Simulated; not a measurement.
# Sr4, HSE06: a self-consistent calculation at fixed positions

Program: an electronic-structure code (development build), plane waves with its own PAW datasets. The cell is a known structure type with other elements put in, then strained and with its atoms displaced. It was generated, and needn't be a real material.

## Input

Lengths are in Å, energies in eV and positions fractional. Keys for the starting density, mixing and convergence are left out.

```yaml
crystal:
  lattice:
    - [5.013968, 0.004682, 0.01161]
    - [0.004682, 5.031407, -0.023935]
    - [0.01161, -0.023935, 5.001376]
  atoms:
    - { symbol: Sr, position: [0.002948, 0.495191, 0.511739] }
    - { symbol: Sr, position: [0.501123, 0.012737, 0.495633] }
    - { symbol: Sr, position: [0.492402, 0.499605, 0.99667] }
    - { symbol: Sr, position: [0.015032, 0.98358, 0.988261] }
kpoints:
  mp_grid: { grid: [3, 2, 3], shift: [0, 0, 0] }
magnetization:
  spin_polarized: false
scf:
  occupations: { method: methfessel_paxton, width: 0.0208 }
hamiltonian:
  pseudopotentials: { kind: paw }
  xc: hse06
basis:
  ecutwfc: 420
```

## Result

The hybrid ran on the mesh above. Its free energy and density were then corrected to a 4×4×4 mesh, by adding the change that a PBE run showed between the two meshes.

- Free energy: -14183.4305 eV per cell, -3545.8576 eV per atom (its zero depends on the PAW datasets)
- Valence electrons: 40
- k-points at the start of the run: 10
- Spin: not polarised

Electrons near each atom are the smooth valence density's integral over a sphere (radii in Å: Sr 1.40). The spheres may overlap, only waves up to 11 Å⁻¹ are summed, and the values aren't ionic charges.

| Atom | Electrons |
|---|---|
| Sr 1 | 8.18 |
| Sr 2 | 8.18 |
| Sr 3 | 8.18 |
| Sr 4 | 8.18 |

Long-wave Fourier components of the smooth valence density, as its integral over the cell times exp(-iG·r), in electrons:

| h k l | d, Å | Re | Im |
|---|---|---|---|
| 0 1 0 | 5.031 | -0.05 | -0.07 |
| 1 0 0 | 5.014 | -0.02 | -1.09 |
| 0 0 1 | 5.001 | 0.00 | 1.00 |
| 0 1 -1 | 3.564 | 0.01 | 1.37 |
| 1 1 0 | 3.555 | 0.02 | 0.71 |
| 1 0 1 | 3.549 | 0.04 | 0.12 |
| 1 -1 0 | 3.548 | -0.10 | -0.92 |
| 1 0 -1 | 3.533 | -0.07 | -1.47 |
| 0 1 1 | 3.530 | -0.09 | 0.84 |
| 1 -1 1 | 2.908 | 17.3 | -0.34 |
| 1 1 -1 | 2.902 | 17.3 | -0.28 |
| 1 1 1 | 2.893 | 17.2 | 0.14 |
| 1 -1 -1 | 2.880 | 17.0 | -0.74 |
| 0 2 0 | 2.516 | 14.6 | 0.41 |

This state isn't known to be the ground state.
